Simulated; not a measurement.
# Se3Tm4, PBE +U: a self-consistent calculation at fixed positions

Program: an electronic-structure code (development build), plane waves with its own PAW datasets. The cell is a crystal's, with a point defect. It was generated, and needn't be a real material.

## Input

Lengths are in Å, energies in eV and positions fractional. Keys for the starting density, mixing and convergence are left out.

```yaml
crystal:
  lattice:
    - [-2.830868, 5.600097, 2.817269]
    - [2.804828, -2.798354, 5.60511]
    - [2.81935, 2.798007, -0.007435]
  atoms:
    - { symbol: Se, position: [0.997064, 0.003495, 0.999023] }
    - { symbol: Se, position: [0.991805, 0.503267, 0.502863] }
    - { symbol: Se, position: [0.502346, 0.251559, 0.245871] }
    - { symbol: Tm, position: [0.248063, 0.375597, 0.870452] }
    - { symbol: Tm, position: [0.252843, 0.879375, 0.374865] }
    - { symbol: Tm, position: [0.754609, 0.12451, 0.615921] }
    - { symbol: Tm, position: [0.753699, 0.625848, 0.115139] }
kpoints:
  mp_grid: { grid: [3, 3, 5], shift: [0.0, 0.0, 0.5] }
magnetization:
  spin_polarized: true
scf:
  occupations: { method: fermi_dirac }
hamiltonian:
  pseudopotentials: { kind: paw }
  xc: pbe
  hubbard:
    projectors: all-electron-ortho-atomic
    sites: [{ species: Tm, l: f, u_eff: 6.89 }]
basis:
  ecutwfc: 420
```

## Result

- Free energy: -68061.8507 eV per cell, -9723.1215 eV per atom (its zero depends on the PAW datasets)
- Energy extrapolated to zero smearing: -68061.8131 eV per cell
- Valence electrons: 140
- k-points at the start of the run: 23
- Spin: collinear
- Total spin moment of the cell: about 4.0 μB

Electrons near each atom are the smooth valence density's integral over a sphere (radii in Å: Se 1.40, Tm 1.40). The spheres may overlap, only waves up to 11 Å⁻¹ are summed, and the values aren't ionic charges. The spin moments are the program's own, from other spheres that don't overlap.

| Atom | Electrons | Spin moment, μB |
|---|---|---|
| Se 1 | 15.30 | -0.01 |
| Se 2 | 15.29 | -0.01 |
| Se 3 | 15.28 | -0.01 |
| Tm 4 | 20.99 | 1.01 |
| Tm 5 | 20.95 | 1.01 |
| Tm 6 | 21.02 | 1.01 |
| Tm 7 | 20.99 | 1.01 |

Long-wave Fourier components of the smooth valence density, as its integral over the cell times exp(-iG·r), in electrons:

| h k l | d, Å | Re | Im |
|---|---|---|---|
| 0 1 0 | 6.761 | 0.33 | -15.0 |
| 1 0 0 | 6.503 | 15.5 | 1.24 |
| 1 -1 0 | 5.153 | 0.06 | -14.0 |
| 1 1 0 | 4.327 | -0.43 | 12.0 |
| 0 0 1 | 3.808 | 0.03 | -11.7 |
| 1 0 1 | 3.790 | 0.45 | 13.2 |
| 0 1 1 | 3.392 | 9.71 | -0.88 |
| 0 2 0 | 3.380 | 12.6 | -0.81 |
| 1 -1 1 | 3.380 | 11.9 | 0.93 |
| 2 0 0 | 3.251 | -31.8 | 3.21 |
| 0 1 -1 | 3.248 | -31.7 | 2.26 |
| 1 -2 0 | 3.237 | -31.7 | 1.69 |
| 1 1 1 | 3.237 | -31.7 | -0.75 |
| 2 -1 0 | 3.151 | 0.49 | 11.1 |

This state isn't known to be the ground state. An open f shell has many self-consistent states, and a run often ends in a higher one.
